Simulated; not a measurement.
# PtSb, PBE: a self-consistent calculation at fixed positions

Program: an electronic-structure code (development build), plane waves with its own PAW datasets. The cell is a known structure type with other elements put in, at an estimated volume. It was generated, and needn't be a real material.

## Input

Lengths are in Å, energies in eV and positions fractional. Keys for the starting density, mixing and convergence are left out.

```yaml
crystal:
  lattice:
    - [0.0, 2.900574, 2.900574]
    - [2.900574, 0.0, 2.900574]
    - [2.900574, 2.900574, 0.0]
  atoms:
    - { symbol: Pt, position: [0.0, 0.0, 0.0] }
    - { symbol: Sb, position: [0.5, 0.5, 0.5] }
kpoints:
  mp_grid: { grid: [5, 5, 5], shift: [0.0, 0.0, 0.0] }
magnetization:
  spin_polarized: false
scf:
  occupations: { method: fermi_dirac }
  lower_state_search: "off"
hamiltonian:
  pseudopotentials: { kind: paw }
  xc: pbe
basis:
  ecutwfc: 420
```

## Result

- Free energy: -19007.7766 eV per cell, -9503.8883 eV per atom (its zero depends on the PAW datasets)
- Energy extrapolated to zero smearing: -19007.7460 eV per cell
- Valence electrons: 33
- k-points at the start of the run: 10
- Spin: not polarised

Electrons near each atom are the smooth valence density's integral over a sphere (radii in Å: Pt 1.40, Sb 1.40). The spheres may overlap, only waves up to 11 Å⁻¹ are summed, and the values aren't ionic charges.

| Atom | Electrons |
|---|---|
| Pt 1 | 16.83 |
| Sb 2 | 12.92 |

Long-wave Fourier components of the smooth valence density, as its integral over the cell times exp(-iG·r), in electrons:

| h k l | d, Å | Re | Im |
|---|---|---|---|
| 0 1 0 | 3.349 | 2.35 | 0.00 |
| 1 0 0 | 3.349 | 2.35 | 0.00 |
| 0 0 1 | 3.349 | 2.35 | 0.00 |
| 1 1 1 | 3.349 | 2.35 | 0.00 |
| 0 1 1 | 2.901 | 19.0 | 0.00 |
| 1 0 1 | 2.901 | 19.0 | 0.00 |
| 1 1 0 | 2.901 | 19.0 | 0.00 |
| 1 -1 0 | 2.051 | 12.7 | 0.00 |
| 0 1 -1 | 2.051 | 12.7 | 0.00 |
| 1 0 -1 | 2.051 | 12.7 | 0.00 |
| 1 2 1 | 2.051 | 12.7 | 0.00 |
| 2 1 1 | 2.051 | 12.7 | 0.00 |
| 1 1 2 | 2.051 | 12.7 | 0.00 |
| 0 2 1 | 1.749 | -0.06 | 0.00 |

This state isn't known to be the ground state.
